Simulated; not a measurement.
# Ni2Ti2O6, a composed functional: a self-consistent calculation at fixed positions

Program: an electronic-structure code (development build), plane waves with its own PAW datasets. The cell is strained, with displaced atoms. It was generated, and needn't be a real material.

## Input

Lengths are in Å, energies in eV and positions fractional. Keys for the starting density, mixing and convergence are left out.

```yaml
crystal:
  lattice:
    - [2.295016, -1.672037, -4.130005]
    - [-0.050789, 2.896261, -4.147408]
    - [3.266787, 1.716194, 4.226622]
  atoms:
    - { symbol: Ni, position: [0.355751, 0.351632, 0.058082] }
    - { symbol: Ni, position: [0.65041, 0.655659, 0.947773] }
    - { symbol: Ti, position: [0.144854, 0.155271, 0.440311] }
    - { symbol: Ti, position: [0.853196, 0.872562, 0.584061] }
    - { symbol: O, position: [0.55326, 0.950299, 0.75199] }
    - { symbol: O, position: [0.260622, 0.567284, 0.755775] }
    - { symbol: O, position: [0.949429, 0.262104, 0.757367] }
    - { symbol: O, position: [0.432268, 0.059215, 0.248111] }
    - { symbol: O, position: [0.745067, 0.441432, 0.244501] }
    - { symbol: O, position: [0.074924, 0.732662, 0.245881] }
kpoints:
  mp_grid: { grid: [4, 4, 4], shift: [0.5, 0.5, 0.0] }
magnetization:
  spin_polarized: false
scf:
  occupations: { method: fermi_dirac }
  lower_state_search: "off"
hamiltonian:
  pseudopotentials: { kind: paw }
  xc: { exchange: slater, correlation: lyp }
basis:
  ecutwfc: 420
```

## Result

- Free energy: -19636.1082 eV per cell, -1963.6108 eV per atom (its zero depends on the PAW datasets)
- Energy extrapolated to zero smearing: -19635.9565 eV per cell
- Valence electrons: 96
- k-points at the start of the run: 32
- Spin: not polarised

Electrons near each atom are the smooth valence density's integral over a sphere (radii in Å: Ni 1.38, Ti 1.40, O 0.95). The spheres may overlap, only waves up to 11 Å⁻¹ are summed, and the values aren't ionic charges.

| Atom | Electrons |
|---|---|
| Ni 1 | 18.01 |
| Ni 2 | 17.90 |
| Ti 3 | 11.43 |
| Ti 4 | 11.40 |
| O 5 | 5.63 |
| O 6 | 5.61 |
| O 7 | 5.62 |
| O 8 | 5.60 |
| O 9 | 5.60 |
| O 10 | 5.58 |

Long-wave Fourier components of the smooth valence density, as the integral over the cell of the density times exp(-iG·r), in electrons:

| h k l | d, Å | Re | Im |
|---|---|---|---|
| 0 0 1 | 4.773 | 13.7 | 0.72 |
| 0 1 0 | 4.242 | -7.26 | -0.61 |
| 1 0 0 | 4.184 | -8.15 | -0.75 |
| 1 1 -1 | 4.161 | -7.41 | 0.45 |
| 1 0 -1 | 3.773 | -14.2 | -0.20 |
| 0 1 -1 | 3.768 | -14.6 | -0.37 |
| 1 1 0 | 3.684 | -15.4 | 0.16 |
| 0 1 1 | 2.790 | -31.3 | 3.12 |
| 1 1 -2 | 2.777 | -31.7 | -0.35 |
| 1 0 1 | 2.755 | -31.3 | 1.63 |
| 1 -1 0 | 2.567 | 25.1 | 1.14 |
| 1 2 -1 | 2.528 | 27.2 | -1.79 |
| 2 1 -1 | 2.505 | 24.6 | -0.32 |
| 1 0 -2 | 2.417 | -1.60 | 0.27 |

This state isn't known to be the ground state. Spin polarisation was switched off, and a magnetic state may lie much lower.
